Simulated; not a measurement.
# TeBrSe3Cu3, PBE: a self-consistent calculation at fixed positions

Program: an electronic-structure code (development build), plane waves with its own PAW datasets. The cell is a known structure type with other elements put in, at an estimated volume. It was generated, and needn't be a real material.

## Input

Lengths are in Å, energies in eV and positions fractional. Keys for the starting density, mixing and convergence are left out.

```yaml
crystal:
  lattice:
    - [3.845963, 2.22047, 3.622865]
    - [-3.845963, 2.22047, 3.622865]
    - [0.0, -4.44094, 3.622865]
  atoms:
    - { symbol: Te, position: [0.25, 0.25, 0.25] }
    - { symbol: Br, position: [0.5705, 0.5705, 0.5705] }
    - { symbol: Se, position: [0.97437, 0.46562, 0.97437] }
    - { symbol: Se, position: [0.97437, 0.97437, 0.46562] }
    - { symbol: Se, position: [0.46562, 0.97437, 0.97437] }
    - { symbol: Cu, position: [0.76984, 0.19811, 0.76984] }
    - { symbol: Cu, position: [0.76984, 0.76984, 0.19811] }
    - { symbol: Cu, position: [0.19811, 0.76984, 0.76984] }
kpoints:
  mp_grid: { grid: [3, 3, 3], shift: [0.0, 0.0, 0.0] }
magnetization:
  spin_polarized: false
scf:
  occupations: { method: fermi_dirac, width: 0.0333 }
  lower_state_search: "off"
hamiltonian:
  pseudopotentials: { kind: paw }
  xc: pbe
basis:
  ecutwfc: 420
```

## Result

- Free energy: -46046.8005 eV per cell, -5755.8501 eV per atom (its zero depends on the PAW datasets)
- Energy extrapolated to zero smearing: -46046.8005 eV per cell
- Valence electrons: 128
- k-points at the start of the run: 6
- Spin: not polarised

Electrons near each atom are the smooth valence density's integral over a sphere (radii in Å: Te 1.40, Br 1.40, Se 1.40, Cu 1.40). The spheres may overlap, only waves up to 11 Å⁻¹ are summed, and the values aren't ionic charges.

| Atom | Electrons |
|---|---|
| Te 1 | 14.14 |
| Br 2 | 6.13 |
| Se 3 | 15.15 |
| Se 4 | 15.15 |
| Se 5 | 15.15 |
| Cu 6 | 18.55 |
| Cu 7 | 18.55 |
| Cu 8 | 18.55 |

Long-wave Fourier components of the smooth valence density, as its integral over the cell times exp(-iG·r), in electrons:

| h k l | d, Å | Re | Im |
|---|---|---|---|
| 0 0 1 | 5.679 | 19.1 | 8.65 |
| 0 1 0 | 5.679 | 19.1 | 8.65 |
| 1 0 0 | 5.679 | 19.1 | 8.65 |
| 0 1 1 | 4.211 | -4.30 | 1.76 |
| 1 0 1 | 4.211 | -4.30 | 1.76 |
| 1 1 0 | 4.211 | -4.30 | 1.76 |
| 1 -1 0 | 3.846 | -10.0 | 0.00 |
| 0 1 -1 | 3.846 | -10.0 | 0.00 |
| 1 0 -1 | 3.846 | -10.0 | 0.00 |
| 1 1 1 | 3.623 | -35.7 | 42.7 |
| 1 1 -1 | 3.184 | -34.7 | -55.3 |
| 1 -1 1 | 3.184 | -34.7 | -55.3 |
| 1 -1 -1 | 3.184 | -34.7 | 55.3 |
| 0 0 2 | 2.840 | -16.7 | 7.39 |

This state isn't known to be the ground state.
